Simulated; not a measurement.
# Hg10Sm2, PBE +U: a self-consistent calculation at fixed positions

Program: an electronic-structure code (development build), plane waves with its own PAW datasets. The cell is a known structure type with other elements put in, at an estimated volume. It was generated, and needn't be a real material.

## Input

Lengths are in Å, energies in eV and positions fractional. Keys for the starting density, mixing and convergence are left out.

```yaml
crystal:
  lattice:
    - [6.29044181, 0.0, 5.0116865]
    - [-3.14522091, 5.4476842, 0.0]
    - [6.29044181, 0.0, -5.0116865]
  atoms:
    - { symbol: Hg, position: [0.0, 0.0, 0.5] }
    - { symbol: Hg, position: [0.5, 0.0, 0.0] }
    - { symbol: Hg, position: [0.0, 0.5, 0.5] }
    - { symbol: Hg, position: [0.5, 0.5, 0.0] }
    - { symbol: Hg, position: [0.25, 0.5, 0.75] }
    - { symbol: Hg, position: [0.75, 0.5, 0.25] }
    - { symbol: Sm, position: [0.0, 0.0, 0.0] }
    - { symbol: Sm, position: [0.5, 0.0, 0.5] }
    - { symbol: Hg, position: [0.16665, 0.6667, 0.16665] }
    - { symbol: Hg, position: [0.66665, 0.6667, 0.66665] }
    - { symbol: Hg, position: [0.3333, 0.3333, 0.3333] }
    - { symbol: Hg, position: [0.8333, 0.3333, 0.8333] }
kpoints:
  mp_grid: { grid: [3, 4, 3], shift: [0.0, 0.5, 0.0] }
magnetization:
  spin_polarized: true
scf:
  occupations: { method: fermi_dirac }
hamiltonian:
  pseudopotentials: { kind: paw }
  xc: pbe
  hubbard:
    projectors: all-electron-ortho-atomic
    sites: [{ species: Sm, l: f, u_eff: 4.88 }]
basis:
  ecutwfc: 420
```

## Result

- Free energy: -154624.8695 eV per cell, -12885.4058 eV per atom (its zero depends on the PAW datasets)
- Energy extrapolated to zero smearing: -154624.7769 eV per cell
- Valence electrons: 232
- k-points at the start of the run: 12
- Spin: collinear

Electrons near each atom are the smooth valence density's integral over a sphere (radii in Å: Hg 1.40, Sm 1.40). The spheres may overlap, only waves up to 11 Å⁻¹ are summed, and the values aren't ionic charges. The spin moments are the program's own, from other spheres that don't overlap.

| Atom | Electrons | Spin moment, μB |
|---|---|---|
| Hg 1 | 18.54 | 0.00 |
| Hg 2 | 18.54 | 0.00 |
| Hg 3 | 18.54 | 0.00 |
| Hg 4 | 18.54 | 0.00 |
| Hg 5 | 18.54 | 0.00 |
| Hg 6 | 18.54 | 0.00 |
| Sm 7 | 13.69 | 6.02 |
| Sm 8 | 13.69 | 6.02 |
| Hg 9 | 18.56 | 0.00 |
| Hg 10 | 18.56 | 0.00 |
| Hg 11 | 18.56 | 0.00 |
| Hg 12 | 18.56 | 0.00 |

Long-wave Fourier components of the smooth valence density, as its integral over the cell times exp(-iG·r), in electrons:

| h k l | d, Å | Re | Im |
|---|---|---|---|
| 0 1 0 | 5.448 | -43.1 | 0.00 |
| 1 -1 1 | 5.448 | -43.1 | -0.01 |
| 1 0 1 | 5.448 | -43.1 | -0.01 |
| 1 0 -1 | 5.012 | -8.71 | 0.00 |
| 1 1 -1 | 3.688 | 20.7 | 0.00 |
| 1 -1 -1 | 3.688 | 20.7 | 0.00 |
| 2 -1 0 | 3.688 | 20.7 | -0.01 |
| 0 1 -2 | 3.688 | 20.7 | 0.01 |
| 2 0 0 | 3.688 | 20.7 | -0.01 |
| 0 0 2 | 3.688 | 20.7 | -0.01 |
| 1 -2 1 | 3.145 | 44.3 | 0.02 |
| 1 1 1 | 3.145 | 44.3 | 0.02 |
| 2 -1 2 | 3.145 | 44.3 | 0.03 |
| 0 2 0 | 2.724 | 61.9 | 0.00 |

This state isn't known to be the ground state. An open f shell has many self-consistent states, and a run often ends in a higher one.
